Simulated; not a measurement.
# Ag4Br4Cl, r2SCAN: a self-consistent calculation at fixed positions

Program: an electronic-structure code (development build), plane waves with its own PAW datasets. The cell is a crystal's, with a point defect. It was generated, and needn't be a real material.

## Input

Lengths are in Å, energies in eV and positions fractional. Keys for the starting density, mixing and convergence are left out.

```yaml
crystal:
  lattice:
    - [-3.013345, 2.947772, 5.926283]
    - [2.930227, -2.88108, 5.851379]
    - [2.999793, 2.942433, -0.004106]
  atoms:
    - { symbol: Ag, position: [0.236163, 0.258568, 0.030098] }
    - { symbol: Ag, position: [0.259933, 0.726476, 0.4678] }
    - { symbol: Ag, position: [0.733885, 0.265826, 0.486359] }
    - { symbol: Ag, position: [0.752431, 0.770276, 0.960576] }
    - { symbol: Br, position: [0.995252, 0.996757, 0.960986] }
    - { symbol: Br, position: [0.005609, 0.47105, 0.490584] }
    - { symbol: Br, position: [0.486693, 0.977507, 0.55712] }
    - { symbol: Br, position: [0.52073, 0.479173, 0.026557] }
    - { symbol: Cl, position: [0.106242, 0.162756, 0.515871] }
kpoints:
  mp_grid: { grid: [3, 3, 4], shift: [0.0, 0.5, 0.5] }
magnetization:
  spin_polarized: false
scf:
  occupations: { method: gaussian, width: 0.0234 }
  lower_state_search: "off"
hamiltonian:
  pseudopotentials: { kind: paw }
  xc: r2scan
basis:
  ecutwfc: 500
```

## Result

- Free energy: -42668.0034 eV per cell, -4740.8893 eV per atom (its zero depends on the PAW datasets)
- Energy extrapolated to zero smearing: -42668.0020 eV per cell
- Valence electrons: 111
- k-points at the start of the run: 18
- Spin: not polarised

Electrons near each atom are the smooth valence density's integral over a sphere (radii in Å: Ag 1.40, Br 1.40, Cl 1.28). The spheres may overlap, only waves up to 11 Å⁻¹ are summed, and the values aren't ionic charges.

| Atom | Electrons |
|---|---|
| Ag 1 | 18.01 |
| Ag 2 | 17.83 |
| Ag 3 | 17.94 |
| Ag 4 | 17.89 |
| Br 5 | 6.19 |
| Br 6 | 6.40 |
| Br 7 | 6.16 |
| Br 8 | 6.11 |
| Cl 9 | 6.68 |

Long-wave Fourier components of the smooth valence density, as its integral over the cell times exp(-iG·r), in electrons:

| h k l | d, Å | Re | Im |
|---|---|---|---|
| 1 0 0 | 6.855 | 3.74 | -3.46 |
| 0 1 0 | 6.739 | 0.38 | -6.16 |
| 1 1 0 | 5.888 | -0.32 | -4.16 |
| 0 0 1 | 4.201 | -5.02 | -1.37 |
| 1 -1 0 | 4.161 | 4.97 | 5.70 |
| 1 0 -1 | 3.609 | 7.55 | 2.90 |
| 0 1 1 | 3.589 | -2.13 | 7.83 |
| 2 1 0 | 3.575 | -8.08 | -1.45 |
| 1 0 1 | 3.555 | -7.10 | 3.69 |
| 0 1 -1 | 3.542 | 6.80 | -0.97 |
| 1 2 0 | 3.526 | -11.9 | -1.96 |
| 2 0 0 | 3.427 | -39.6 | -7.34 |
| 1 1 -1 | 3.423 | -40.1 | 11.2 |
| 1 1 1 | 3.417 | -39.5 | 0.20 |

This state isn't known to be the ground state.
